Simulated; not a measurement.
# CrF6K2Na, r2SCAN: a self-consistent calculation at fixed positions

Program: an electronic-structure code (development build), plane waves with its own PAW datasets. The cell matches entry 1518171 of the Crystallography Open Database, at 0.972 times its volume per atom.

## Input

Lengths are in Å, energies in eV and positions fractional. Keys for the starting density, mixing and convergence are left out.

```yaml
crystal:
  lattice:
    - [0.0, 4.098895, 4.098895]
    - [4.098895, 0.0, 4.098895]
    - [4.098895, 4.098895, 0.0]
  atoms:
    - { symbol: Cr, position: [0.0, 0.0, 0.0] }
    - { symbol: F, position: [0.7707, 0.2293, 0.2293] }
    - { symbol: F, position: [0.2293, 0.7707, 0.2293] }
    - { symbol: F, position: [0.2293, 0.7707, 0.7707] }
    - { symbol: F, position: [0.7707, 0.2293, 0.7707] }
    - { symbol: F, position: [0.2293, 0.2293, 0.7707] }
    - { symbol: F, position: [0.7707, 0.7707, 0.2293] }
    - { symbol: K, position: [0.25, 0.25, 0.25] }
    - { symbol: K, position: [0.75, 0.75, 0.75] }
    - { symbol: Na, position: [0.5, 0.5, 0.5] }
kpoints:
  mp_grid: { grid: [4, 4, 4], shift: [0.0, 0.0, 0.0] }
magnetization:
  spin_polarized: false
scf:
  occupations: { method: fermi_dirac }
  lower_state_search: "off"
hamiltonian:
  pseudopotentials: { kind: paw }
  xc: r2scan
basis:
  ecutwfc: 500
```

## Result

- Free energy: -12826.1566 eV per cell, -1282.6157 eV per atom (its zero depends on the PAW datasets)
- Energy extrapolated to zero smearing: -12825.9532 eV per cell
- Valence electrons: 83
- k-points at the start of the run: 8
- Spin: not polarised

Electrons near each atom are the smooth valence density's integral over a sphere (radii in Å: Cr 1.40, F 0.96, K 1.40, Na 1.40). The spheres may overlap, only waves up to 11 Å⁻¹ are summed, and the values aren't ionic charges.

| Atom | Electrons |
|---|---|
| Cr 1 | 14.72 |
| F 2 | 6.77 |
| F 3 | 6.77 |
| F 4 | 6.77 |
| F 5 | 6.77 |
| F 6 | 6.77 |
| F 7 | 6.77 |
| K 8 | 7.82 |
| K 9 | 7.82 |
| Na 10 | 8.56 |

Long-wave Fourier components of the smooth valence density, as its integral over the cell times exp(-iG·r), in electrons:

| h k l | d, Å | Re | Im |
|---|---|---|---|
| 0 0 1 | 4.733 | 8.73 | 0.00 |
| 0 1 0 | 4.733 | 8.73 | 0.00 |
| 1 0 0 | 4.733 | 8.73 | 0.00 |
| 1 1 1 | 4.733 | 8.73 | 0.00 |
| 0 1 1 | 4.099 | 18.5 | 0.00 |
| 1 0 1 | 4.099 | 18.5 | 0.00 |
| 1 1 0 | 4.099 | 18.5 | 0.00 |
| 0 1 -1 | 2.898 | 15.2 | 0.00 |
| 1 0 -1 | 2.898 | 15.2 | 0.00 |
| 1 1 2 | 2.898 | 15.2 | 0.00 |
| 1 2 1 | 2.898 | 15.2 | 0.00 |
| 1 -1 0 | 2.898 | 15.2 | 0.00 |
| 2 1 1 | 2.898 | 15.2 | 0.00 |
| 0 1 2 | 2.472 | 0.77 | 0.00 |

This state isn't known to be the ground state.
